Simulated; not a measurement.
# F2, r2SCAN: a self-consistent calculation at fixed positions

Program: an electronic-structure code (development build), plane waves with its own PAW datasets. The cell is a known structure type with other elements put in, then strained and with its atoms displaced. It was generated, and needn't be a real material.

## Input

Lengths are in Å, energies in eV and positions fractional. Keys for the starting density, mixing and convergence are left out.

```yaml
crystal:
  lattice:
    - [-0.039591, 2.056892, 2.047089]
    - [2.074885, -0.031529, 2.039026]
    - [2.064285, 2.03823, -0.020929]
  atoms:
    - { symbol: F, position: [0.907231, 0.036117, 0.08442] }
    - { symbol: F, position: [0.486124, 0.463015, 0.514167] }
kpoints:
  mp_grid: { grid: [7, 7, 7], shift: [0.5, 0.5, 0.0] }
magnetization:
  spin_polarized: false
scf:
  occupations: { method: fermi_dirac, width: 0.0132 }
  lower_state_search: "off"
hamiltonian:
  pseudopotentials: { kind: paw }
  xc: r2scan
basis:
  ecutwfc: 500
```

## Result

- Free energy: -1611.4703 eV per cell, -805.7351 eV per atom (its zero depends on the PAW datasets)
- Energy extrapolated to zero smearing: -1611.4692 eV per cell
- Valence electrons: 14
- k-points at the start of the run: 172
- Spin: not polarised

Electrons near each atom are the smooth valence density's integral over a sphere (radii in Å: F 0.96). The spheres may overlap, only waves up to 11 Å⁻¹ are summed, and the values aren't ionic charges.

| Atom | Electrons |
|---|---|
| F 1 | 6.38 |
| F 2 | 6.38 |

Long-wave Fourier components of the smooth valence density, as its integral over the cell times exp(-iG·r), in electrons:

| h k l | d, Å | Re | Im |
|---|---|---|---|
| 1 0 0 | 2.414 | -0.73 | 2.11 |
| 0 1 0 | 2.401 | 0.01 | -2.07 |
| 0 0 1 | 2.385 | -0.60 | -1.88 |
| 1 1 1 | 2.353 | 0.05 | -1.80 |
| 0 1 1 | 2.089 | 7.03 | -2.23 |
| 1 0 1 | 2.063 | 7.90 | 0.20 |
| 1 1 0 | 2.053 | 7.44 | 2.61 |
| 1 -1 0 | 1.486 | 4.35 | 1.50 |
| 1 0 -1 | 1.475 | 3.65 | 2.75 |
| 0 1 -1 | 1.460 | 4.67 | 1.51 |
| 1 2 1 | 1.454 | 4.54 | 0.14 |
| 2 1 1 | 1.451 | 4.52 | 1.72 |
| 1 1 2 | 1.450 | 4.35 | -1.26 |
| 1 -1 -1 | 1.269 | -1.51 | 2.01 |

This state isn't known to be the ground state.
